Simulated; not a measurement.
# Mo2, a composed functional: a self-consistent calculation at fixed positions

Program: an electronic-structure code (development build), plane waves with its own PAW datasets. The cell is a crystal's, with a point defect. It was generated, and needn't be a real material.

## Input

Lengths are in Å, energies in eV and positions fractional. Keys for the starting density, mixing and convergence are left out.

```yaml
crystal:
  lattice:
    - [0.02272, 2.945097, 2.961707]
    - [3.072934, -0.014703, 2.999129]
    - [3.029616, 2.939201, 0.028616]
  atoms:
    - { symbol: Mo, position: [0.233678, 0.213159, 0.290694], spin: 2.0 }
    - { symbol: Mo, position: [0.706925, 0.78679, 0.824956], spin: -2.0 }
kpoints:
  mp_grid: { grid: [3, 3, 3], shift: [0, 0, 0] }
magnetization:
  spin_polarized: true
scf:
  occupations: { method: fermi_dirac }
hamiltonian:
  pseudopotentials: { kind: paw }
  xc: { preset: r2scan0, exx: 0.064 }
basis:
  ecutwfc: 500
```

## Result

The hybrid ran on the mesh above. Its free energy and density were then corrected to a 5×5×5 mesh, by adding the change that an r2SCAN run showed between the two meshes.

- Free energy: -9929.8385 eV per cell, -4964.9192 eV per atom (its zero depends on the PAW datasets)
- Valence electrons: 28
- k-points at the start of the run: 14
- Spin: collinear
- Total spin moment of the cell: about 0.0 μB

Electrons near each atom are the smooth valence density's integral over a sphere (radii in Å: Mo 1.40). The spheres may overlap, only waves up to 11 Å⁻¹ are summed, and the values aren't ionic charges. The spin moments are the program's own, from other spheres that don't overlap.

| Atom | Electrons | Spin moment, μB |
|---|---|---|
| Mo 1 | 12.32 | 2.37 |
| Mo 2 | 12.32 | -2.37 |

Long-wave Fourier components of the smooth valence density, as its integral over the cell times exp(-iG·r), in electrons:

| h k l | d, Å | Re | Im |
|---|---|---|---|
| 0 1 0 | 3.482 | 4.17 | 0.00 |
| 1 1 1 | 3.459 | -4.49 | 0.80 |
| 1 0 0 | 3.425 | -1.47 | -0.28 |
| 0 0 1 | 3.417 | 1.79 | -0.68 |
| 0 1 1 | 3.039 | -13.6 | 5.18 |
| 1 1 0 | 2.966 | -14.7 | -2.77 |
| 1 0 1 | 2.949 | -14.8 | 2.64 |
| 1 2 1 | 2.146 | 8.64 | -1.54 |
| 1 -1 0 | 2.124 | 9.13 | 1.72 |
| 1 1 2 | 2.109 | 7.76 | -4.65 |
| 1 0 -1 | 2.100 | 8.00 | 4.91 |
| 0 1 -1 | 2.094 | 8.90 | 3.38 |
| 2 1 1 | 2.088 | 9.41 | 0.09 |
| 0 2 1 | 1.839 | -3.69 | 1.40 |

This state isn't known to be the ground state.
